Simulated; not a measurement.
# MnSnF6, a composed functional: a self-consistent calculation at fixed positions

Program: an electronic-structure code (development build), plane waves with its own PAW datasets. The cell is a known structure type with other elements put in, at an estimated volume. It was generated, and needn't be a real material.

## Input

Lengths are in Å, energies in eV and positions fractional. Keys for the starting density, mixing and convergence are left out.

```yaml
crystal:
  lattice:
    - [2.62506499, 4.54674203, 0.0]
    - [-2.62506499, 4.54674203, 0.0]
    - [-2.62506499, 1.51557697, 4.67505025]
  atoms:
    - { symbol: Mn, position: [0.5, 0.0, 0.5] }
    - { symbol: Sn, position: [0.0, 0.0, 0.0] }
    - { symbol: F, position: [0.421, 0.56, 0.249] }
    - { symbol: F, position: [0.019, 0.172, 0.249] }
    - { symbol: F, position: [0.809, 0.77, 0.249] }
    - { symbol: F, position: [0.579, 0.44, 0.751] }
    - { symbol: F, position: [0.981, 0.828, 0.751] }
    - { symbol: F, position: [0.191, 0.23, 0.751] }
kpoints:
  mp_grid: { grid: [4, 5, 4], shift: [0.0, 0.5, 0.0] }
magnetization:
  spin_polarized: false
scf:
  occupations: { method: cold, width: 0.038 }
  lower_state_search: "off"
hamiltonian:
  pseudopotentials: { kind: paw }
  xc: { exchange: r2scan, correlation: pbesol }
basis:
  ecutwfc: 500
```

## Result

- Free energy: -14822.1321 eV per cell, -1852.7665 eV per atom (its zero depends on the PAW datasets)
- Energy extrapolated to zero smearing: -14822.1282 eV per cell
- Valence electrons: 71
- k-points at the start of the run: 42
- Spin: not polarised

Electrons near each atom are the smooth valence density's integral over a sphere (radii in Å: Mn 1.40, Sn 1.40, F 0.96). The spheres may overlap, only waves up to 11 Å⁻¹ are summed, and the values aren't ionic charges.

| Atom | Electrons |
|---|---|
| Mn 1 | 13.43 |
| Sn 2 | 12.64 |
| F 3 | 6.73 |
| F 4 | 6.73 |
| F 5 | 6.73 |
| F 6 | 6.73 |
| F 7 | 6.73 |
| F 8 | 6.73 |

Long-wave Fourier components of the smooth valence density, as its integral over the cell times exp(-iG·r), in electrons:

| h k l | d, Å | Re | Im |
|---|---|---|---|
| 0 0 1 | 4.675 | -1.64 | 0.00 |
| 0 1 1 | 4.325 | 4.08 | 0.00 |
| 1 0 0 | 4.325 | 4.08 | 0.00 |
| 1 1 0 | 4.325 | 4.08 | 0.00 |
| 1 0 -1 | 3.815 | 16.7 | 0.00 |
| 1 1 1 | 3.815 | 16.7 | 0.00 |
| 0 1 0 | 3.815 | 16.7 | 0.00 |
| 0 1 2 | 2.777 | 20.9 | 0.00 |
| 1 0 1 | 2.777 | 20.9 | 0.00 |
| 1 1 -1 | 2.777 | 20.9 | 0.00 |
| 1 2 1 | 2.625 | 3.12 | 0.00 |
| 2 1 0 | 2.625 | 3.13 | 0.00 |
| 1 -1 -1 | 2.625 | 3.12 | 0.00 |
| 1 1 2 | 2.387 | -6.95 | 0.00 |

This state isn't known to be the ground state.
